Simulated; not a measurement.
# TeCs2Br6, r2SCAN: a self-consistent calculation at fixed positions

Program: an electronic-structure code (development build), plane waves with its own PAW datasets. The cell is a known structure type with other elements put in, at an estimated volume. It was generated, and needn't be a real material.

## Input

Lengths are in Å, energies in eV and positions fractional. Keys for the starting density, mixing and convergence are left out.

```yaml
crystal:
  lattice:
    - [0.0, 5.49105, 5.49105]
    - [5.49105, 0.0, 5.49105]
    - [5.49105, 5.49105, 0.0]
  atoms:
    - { symbol: Te, position: [0.0, 0.0, 0.0] }
    - { symbol: Cs, position: [0.25, 0.25, 0.25] }
    - { symbol: Cs, position: [0.75, 0.75, 0.75] }
    - { symbol: Br, position: [0.76, 0.24, 0.24] }
    - { symbol: Br, position: [0.24, 0.76, 0.24] }
    - { symbol: Br, position: [0.24, 0.76, 0.76] }
    - { symbol: Br, position: [0.76, 0.24, 0.76] }
    - { symbol: Br, position: [0.24, 0.24, 0.76] }
    - { symbol: Br, position: [0.76, 0.76, 0.24] }
kpoints:
  mp_grid: { grid: [3, 3, 3], shift: [0.0, 0.0, 0.0] }
magnetization:
  spin_polarized: false
scf:
  occupations: { method: gaussian, width: 0.1229 }
  lower_state_search: "off"
hamiltonian:
  pseudopotentials: { kind: paw }
  xc: r2scan
basis:
  ecutwfc: 500
```

## Result

- Free energy: -35134.8155 eV per cell, -3903.8684 eV per atom (its zero depends on the PAW datasets)
- Energy extrapolated to zero smearing: -35134.8155 eV per cell
- Valence electrons: 76
- k-points at the start of the run: 4
- Spin: not polarised

Electrons near each atom are the smooth valence density's integral over a sphere (radii in Å: Te 1.40, Cs 1.40, Br 1.40). The spheres may overlap, only waves up to 11 Å⁻¹ are summed, and the values aren't ionic charges.

| Atom | Electrons |
|---|---|
| Te 1 | 13.92 |
| Cs 2 | 6.67 |
| Cs 3 | 6.67 |
| Br 4 | 6.10 |
| Br 5 | 6.10 |
| Br 6 | 6.10 |
| Br 7 | 6.10 |
| Br 8 | 6.10 |
| Br 9 | 6.10 |

Long-wave Fourier components of the smooth valence density, as its integral over the cell times exp(-iG·r), in electrons:

| h k l | d, Å | Re | Im |
|---|---|---|---|
| 0 0 1 | 6.340 | 15.8 | 0.00 |
| 0 1 0 | 6.340 | 15.8 | 0.00 |
| 1 0 0 | 6.340 | 15.8 | 0.00 |
| 1 1 1 | 6.340 | 15.8 | 0.00 |
| 0 1 1 | 5.491 | 11.6 | 0.00 |
| 1 0 1 | 5.491 | 11.6 | 0.00 |
| 1 1 0 | 5.491 | 11.6 | 0.00 |
| 0 1 -1 | 3.883 | 11.7 | 0.00 |
| 1 0 -1 | 3.883 | 11.7 | 0.00 |
| 1 1 2 | 3.883 | 11.7 | 0.00 |
| 1 2 1 | 3.883 | 11.7 | 0.00 |
| 1 -1 0 | 3.883 | 11.7 | 0.00 |
| 2 1 1 | 3.883 | 11.7 | 0.00 |
| 0 1 2 | 3.311 | 9.51 | 0.00 |

This state isn't known to be the ground state.
